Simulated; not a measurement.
# Nd2O4H2, r2SCAN: a self-consistent calculation at fixed positions

Program: an electronic-structure code (development build), plane waves with its own PAW datasets. The cell is a known structure type with other elements put in, then strained and with its atoms displaced. It was generated, and needn't be a real material.

## Input

Lengths are in Å, energies in eV and positions fractional. Keys for the starting density, mixing and convergence are left out.

```yaml
crystal:
  lattice:
    - [5.545758, -0.019169, -0.005458]
    - [-0.016935, 4.882347, -0.002078]
    - [-0.00332, -0.001431, 3.374945]
  atoms:
    - { symbol: Nd, position: [0.991253, 0.263283, 0.999337] }
    - { symbol: Nd, position: [0.501456, 0.74019, 0.493796] }
    - { symbol: O, position: [0.34177, 0.502348, 0.993019] }
    - { symbol: O, position: [0.844053, 0.491614, 0.498977] }
    - { symbol: O, position: [0.640044, 0.009743, 0.00331] }
    - { symbol: O, position: [0.136871, 0.985125, 0.501471] }
    - { symbol: H, position: [0.473135, 0.216562, 0.99006] }
    - { symbol: H, position: [0.969574, 0.786418, 0.499267] }
kpoints:
  mp_grid: { grid: [3, 4, 5], shift: [0.0, 0.5, 0.5] }
magnetization:
  spin_polarized: false
scf:
  occupations: { method: fermi_dirac }
  lower_state_search: standard
hamiltonian:
  pseudopotentials: { kind: paw }
  xc: r2scan
basis:
  ecutwfc: 500
```

## Result

- Free energy: -16999.0819 eV per cell, -2124.8852 eV per atom (its zero depends on the PAW datasets)
- Energy extrapolated to zero smearing: -16998.8317 eV per cell
- Valence electrons: 54
- k-points at the start of the run: 30
- Spin: not polarised

Electrons near each atom are the smooth valence density's integral over a sphere (radii in Å: Nd 1.40, O 0.95, H 0.66). The spheres may overlap, only waves up to 11 Å⁻¹ are summed, and the values aren't ionic charges.

| Atom | Electrons |
|---|---|
| Nd 1 | 11.83 |
| Nd 2 | 11.81 |
| O 3 | 5.75 |
| O 4 | 5.78 |
| O 5 | 5.75 |
| O 6 | 5.73 |
| H 7 | 0.53 |
| H 8 | 0.55 |

Long-wave Fourier components of the smooth valence density, as the integral over the cell of the density times exp(-iG·r), in electrons:

| h k l | d, Å | Re | Im |
|---|---|---|---|
| 1 0 0 | 5.546 | 0.14 | 0.73 |
| 0 1 0 | 4.882 | -1.21 | -0.01 |
| 1 -1 0 | 3.677 | -1.21 | 15.0 |
| 1 1 0 | 3.652 | 0.92 | -14.7 |
| 0 0 1 | 3.375 | -0.01 | -0.10 |
| 1 0 -1 | 2.886 | 0.65 | -0.76 |
| 1 0 1 | 2.881 | 1.22 | -0.36 |
| 0 1 -1 | 2.777 | -0.39 | -13.0 |
| 0 1 1 | 2.775 | 0.15 | -13.3 |
| 2 0 0 | 2.773 | 7.90 | 0.25 |
| 1 -1 -1 | 2.487 | -1.84 | 12.3 |
| 1 -1 1 | 2.486 | -1.60 | 12.6 |
| 1 1 -1 | 2.481 | -1.22 | 12.3 |
| 1 1 1 | 2.476 | -1.75 | 12.6 |

This state isn't known to be the ground state. Spin polarisation was switched off, and a magnetic state may lie much lower.
